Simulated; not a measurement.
# TaB2, r2SCAN: a self-consistent calculation at fixed positions

Program: an electronic-structure code (development build), plane waves with its own PAW datasets. The cell is strained, with displaced atoms. It was generated, and needn't be a real material.

## Input

Lengths are in Å, energies in eV and positions fractional. Keys for the starting density, mixing and convergence are left out.

```yaml
crystal:
  lattice:
    - [1.554012, 2.701657, 0.034437]
    - [-1.568159, 2.709825, 0.017585]
    - [0.017548, 0.031277, 3.226654]
  atoms:
    - { symbol: Ta, position: [0.976805, 0.008666, 0.993542] }
    - { symbol: B, position: [0.320352, 0.348663, 0.510089] }
    - { symbol: B, position: [0.648632, 0.689716, 0.478383] }
kpoints:
  mp_grid: { grid: [7, 7, 6], shift: [0.0, 0.5, 0.5] }
magnetization:
  spin_polarized: false
scf:
  occupations: { method: methfessel_paxton, width: 0.1477 }
  lower_state_search: "off"
hamiltonian:
  pseudopotentials: { kind: paw }
  xc: r2scan
basis:
  ecutwfc: 500
```

## Result

- Free energy: -10259.3922 eV per cell, -3419.7974 eV per atom (its zero depends on the PAW datasets)
- Energy extrapolated to zero smearing: -10259.3917 eV per cell
- Valence electrons: 19
- k-points at the start of the run: 147
- Spin: not polarised

Electrons near each atom are the smooth valence density's integral over a sphere (radii in Å: Ta 1.40, B 1.15). The spheres may overlap, only waves up to 11 Å⁻¹ are summed, and the values aren't ionic charges.

| Atom | Electrons |
|---|---|
| Ta 1 | 11.66 |
| B 2 | 3.45 |
| B 3 | 3.45 |

Long-wave Fourier components of the smooth valence density, as the integral over the cell of the density times exp(-iG·r), in electrons:

| h k l | d, Å | Re | Im |
|---|---|---|---|
| 0 0 1 | 3.226 | 4.11 | 0.18 |
| 0 1 0 | 2.711 | 4.62 | -0.17 |
| 1 1 0 | 2.705 | 4.52 | 0.57 |
| 1 0 0 | 2.698 | 4.46 | 0.72 |
| 1 1 1 | 2.093 | 4.26 | 0.50 |
| 1 0 1 | 2.089 | 4.46 | 0.80 |
| 0 1 1 | 2.075 | 4.39 | -0.11 |
| 0 1 -1 | 2.075 | 4.14 | -0.42 |
| 1 1 -1 | 2.054 | 4.32 | 0.14 |
| 1 0 -1 | 2.050 | 4.06 | 0.41 |
| 0 0 2 | 1.613 | 2.23 | 0.18 |
| 1 2 0 | 1.565 | 1.96 | 0.02 |
| 1 -1 0 | 1.561 | 1.91 | 0.39 |
| 2 1 0 | 1.558 | 1.88 | 0.41 |

This state isn't known to be the ground state.
